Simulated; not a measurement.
# Ni2F6Tl2, PBE +U: a self-consistent calculation at fixed positions

Program: an electronic-structure code (development build), plane waves with its own PAW datasets. The cell is a known structure type with other elements put in, at an estimated volume. It was generated, and needn't be a real material.

## Input

Lengths are in Å, energies in eV and positions fractional. Keys for the starting density, mixing and convergence are left out.

```yaml
crystal:
  lattice:
    - [0.0, 4.03051939, 4.03051939]
    - [4.03051939, 0.0, 4.03051939]
    - [4.03051939, 4.03051939, 0.0]
  atoms:
    - { symbol: Ni, position: [0.0, 0.0, 0.0], spin: 2.0 }
    - { symbol: Ni, position: [0.5, 0.5, 0.5], spin: 2.0 }
    - { symbol: F, position: [0.75, 0.25, 0.25] }
    - { symbol: F, position: [0.25, 0.75, 0.75] }
    - { symbol: F, position: [0.25, 0.75, 0.25] }
    - { symbol: F, position: [0.75, 0.25, 0.75] }
    - { symbol: F, position: [0.25, 0.25, 0.75] }
    - { symbol: F, position: [0.75, 0.75, 0.25] }
    - { symbol: Tl, position: [0.25, 0.25, 0.25] }
    - { symbol: Tl, position: [0.75, 0.75, 0.75] }
kpoints:
  mp_grid: { grid: [4, 4, 4], shift: [0.0, 0.0, 0.0] }
magnetization:
  spin_polarized: true
scf:
  occupations: { method: fermi_dirac, width: 0.048 }
  lower_state_search: full
hamiltonian:
  pseudopotentials: { kind: paw }
  xc: pbe
  hubbard:
    projectors: all-electron-ortho-atomic
    sites: [{ species: Ni, l: d, u_eff: 5.81 }]
basis:
  ecutwfc: 420
```

## Result

- Free energy: -39416.8377 eV per cell, -3941.6838 eV per atom (its zero depends on the PAW datasets)
- Energy extrapolated to zero smearing: -39416.8377 eV per cell
- Valence electrons: 104
- k-points at the start of the run: 36 (the crystal's symmetry wasn't imposed)
- Spin: collinear
- Total spin moment of the cell: about 0.0 μB

Electrons near each atom are the smooth valence density's integral over a sphere (radii in Å: Ni 1.38, F 0.96, Tl 1.40). The spheres may overlap, only waves up to 11 Å⁻¹ are summed, and the values aren't ionic charges. The spin moments are the program's own, from other spheres that don't overlap.

| Atom | Electrons | Spin moment, μB |
|---|---|---|
| Ni 1 | 17.50 | -1.74 |
| Ni 2 | 17.50 | 1.74 |
| F 3 | 6.73 | 0.00 |
| F 4 | 6.73 | 0.00 |
| F 5 | 6.73 | 0.00 |
| F 6 | 6.73 | 0.00 |
| F 7 | 6.73 | 0.00 |
| F 8 | 6.73 | 0.00 |
| Tl 9 | 11.11 | 0.00 |
| Tl 10 | 11.11 | 0.00 |

Long-wave Fourier components of the smooth valence density, as its integral over the cell times exp(-iG·r), in electrons:

| h k l | d, Å | Re | Im |
|---|---|---|---|
| 0 1 1 | 4.030 | 24.4 | 0.00 |
| 1 0 1 | 4.030 | 24.4 | 0.00 |
| 1 1 0 | 4.030 | 24.4 | 0.00 |
| 0 1 -1 | 2.850 | 28.6 | 0.00 |
| 1 0 -1 | 2.850 | 28.6 | 0.00 |
| 1 1 2 | 2.850 | 28.6 | 0.00 |
| 1 2 1 | 2.850 | 28.6 | 0.00 |
| 1 -1 0 | 2.850 | 28.6 | 0.00 |
| 2 1 1 | 2.850 | 28.6 | 0.00 |
| 0 0 2 | 2.327 | -14.4 | 0.00 |
| 0 2 0 | 2.327 | -14.4 | 0.00 |
| 2 0 0 | 2.327 | -14.4 | 0.00 |
| 2 2 2 | 2.327 | -14.4 | 0.00 |
| 0 2 2 | 2.015 | 53.0 | 0.00 |

This state isn't known to be the ground state.
